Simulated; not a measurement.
# BIn, r2SCAN: a self-consistent calculation at fixed positions

Program: an electronic-structure code (development build), plane waves with its own PAW datasets. The cell is a known structure type with other elements put in, at an estimated volume. It was generated, and needn't be a real material.

## Input

Lengths are in Å, energies in eV and positions fractional. Keys for the starting density, mixing and convergence are left out.

```yaml
crystal:
  lattice:
    - [0.0, 2.573641, 2.573641]
    - [2.573641, 0.0, 2.573641]
    - [2.573641, 2.573641, 0.0]
  atoms:
    - { symbol: B, position: [0.5, 0.5, 0.5] }
    - { symbol: In, position: [0.0, 0.0, 0.0] }
kpoints:
  mp_grid: { grid: [6, 6, 6], shift: [0.0, 0.0, 0.0] }
magnetization:
  spin_polarized: false
scf:
  occupations: { method: fermi_dirac }
  lower_state_search: "off"
hamiltonian:
  pseudopotentials: { kind: paw }
  xc: r2scan
basis:
  ecutwfc: 500
```

## Result

- Free energy: -5766.1327 eV per cell, -2883.0663 eV per atom (its zero depends on the PAW datasets)
- Energy extrapolated to zero smearing: -5766.1157 eV per cell
- Valence electrons: 16
- k-points at the start of the run: 16
- Spin: not polarised

Electrons near each atom are the smooth valence density's integral over a sphere (radii in Å: B 1.15, In 1.40). The spheres may overlap, only waves up to 11 Å⁻¹ are summed, and the values aren't ionic charges.

| Atom | Electrons |
|---|---|
| B 1 | 2.39 |
| In 2 | 11.44 |

Long-wave Fourier components of the smooth valence density, as its integral over the cell times exp(-iG·r), in electrons:

| h k l | d, Å | Re | Im |
|---|---|---|---|
| 0 0 1 | 2.972 | 6.18 | 0.00 |
| 0 1 0 | 2.972 | 6.18 | 0.00 |
| 1 0 0 | 2.972 | 6.18 | 0.00 |
| 1 1 1 | 2.972 | 6.18 | 0.00 |
| 0 1 1 | 2.574 | 7.44 | 0.00 |
| 1 0 1 | 2.574 | 7.44 | 0.00 |
| 1 1 0 | 2.574 | 7.44 | 0.00 |
| 0 1 -1 | 1.820 | 4.35 | 0.00 |
| 1 0 -1 | 1.820 | 4.35 | 0.00 |
| 1 1 2 | 1.820 | 4.35 | 0.00 |
| 1 2 1 | 1.820 | 4.35 | 0.00 |
| 1 -1 0 | 1.820 | 4.35 | 0.00 |
| 2 1 1 | 1.820 | 4.35 | 0.00 |
| 0 1 2 | 1.552 | 3.05 | 0.00 |

This state isn't known to be the ground state.
